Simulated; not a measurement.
# YN2Au2, PBE: a self-consistent calculation at fixed positions

Program: an electronic-structure code (development build), plane waves with its own PAW datasets. The cell is a known structure type with other elements put in, then strained and with its atoms displaced. It was generated, and needn't be a real material.

## Input

Lengths are in Å, energies in eV and positions fractional. Keys for the starting density, mixing and convergence are left out.

```yaml
crystal:
  lattice:
    - [-0.183548, 3.959274, 0.064047]
    - [4.081331, -0.183548, -0.032569]
    - [1.987904, 1.811146, -4.651778]
  atoms:
    - { symbol: "Y", position: [0.996365, 0.998468, 0.007867] }
    - { symbol: "N", position: [0.392914, 0.373624, 0.219236] }
    - { symbol: "N", position: [0.596323, 0.612686, 0.772712] }
    - { symbol: Au, position: [0.735663, 0.244426, 0.500993] }
    - { symbol: Au, position: [0.262121, 0.747134, 0.49735] }
kpoints:
  mp_grid: { grid: [5, 5, 4], shift: [0.5, 0.0, 0.0] }
magnetization:
  spin_polarized: false
scf:
  occupations: { method: methfessel_paxton, width: 0.1245 }
  lower_state_search: "off"
hamiltonian:
  pseudopotentials: { kind: paw }
  xc: pbe
basis:
  ecutwfc: 420
```

## Result

- Free energy: -30911.4657 eV per cell, -6182.2931 eV per atom (its zero depends on the PAW datasets)
- Energy extrapolated to zero smearing: -30911.4665 eV per cell
- Valence electrons: 59
- k-points at the start of the run: 51
- Spin: not polarised

Electrons near each atom are the smooth valence density's integral over a sphere (radii in Å: Y 1.40, N 1.02, Au 1.40). The spheres may overlap, only waves up to 11 Å⁻¹ are summed, and the values aren't ionic charges.

| Atom | Electrons |
|---|---|
| Y 1 | 8.77 |
| N 2 | 4.50 |
| N 3 | 4.51 |
| Au 4 | 18.02 |
| Au 5 | 18.04 |

Long-wave Fourier components of the smooth valence density, as its integral over the cell times exp(-iG·r), in electrons:

| h k l | d, Å | Re | Im |
|---|---|---|---|
| 0 0 1 | 4.665 | -21.7 | -0.51 |
| 0 1 1 | 3.748 | 0.46 | -0.68 |
| 0 1 0 | 3.710 | 1.04 | -0.18 |
| 1 0 0 | 3.676 | -1.98 | -0.08 |
| 1 0 1 | 3.594 | 2.68 | -0.47 |
| 1 -1 0 | 2.970 | -11.4 | 0.46 |
| 1 1 1 | 2.712 | -10.6 | -0.29 |
| 1 -1 -1 | 2.545 | 25.6 | -0.28 |
| 0 1 2 | 2.488 | 6.21 | -0.15 |
| 1 0 -1 | 2.481 | 8.26 | 0.31 |
| 1 -1 1 | 2.468 | 23.5 | -0.41 |
| 0 1 -1 | 2.454 | 6.45 | 0.28 |
| 1 0 2 | 2.406 | 5.57 | -0.08 |
| 1 1 0 | 2.357 | 22.7 | 0.79 |

This state isn't known to be the ground state.
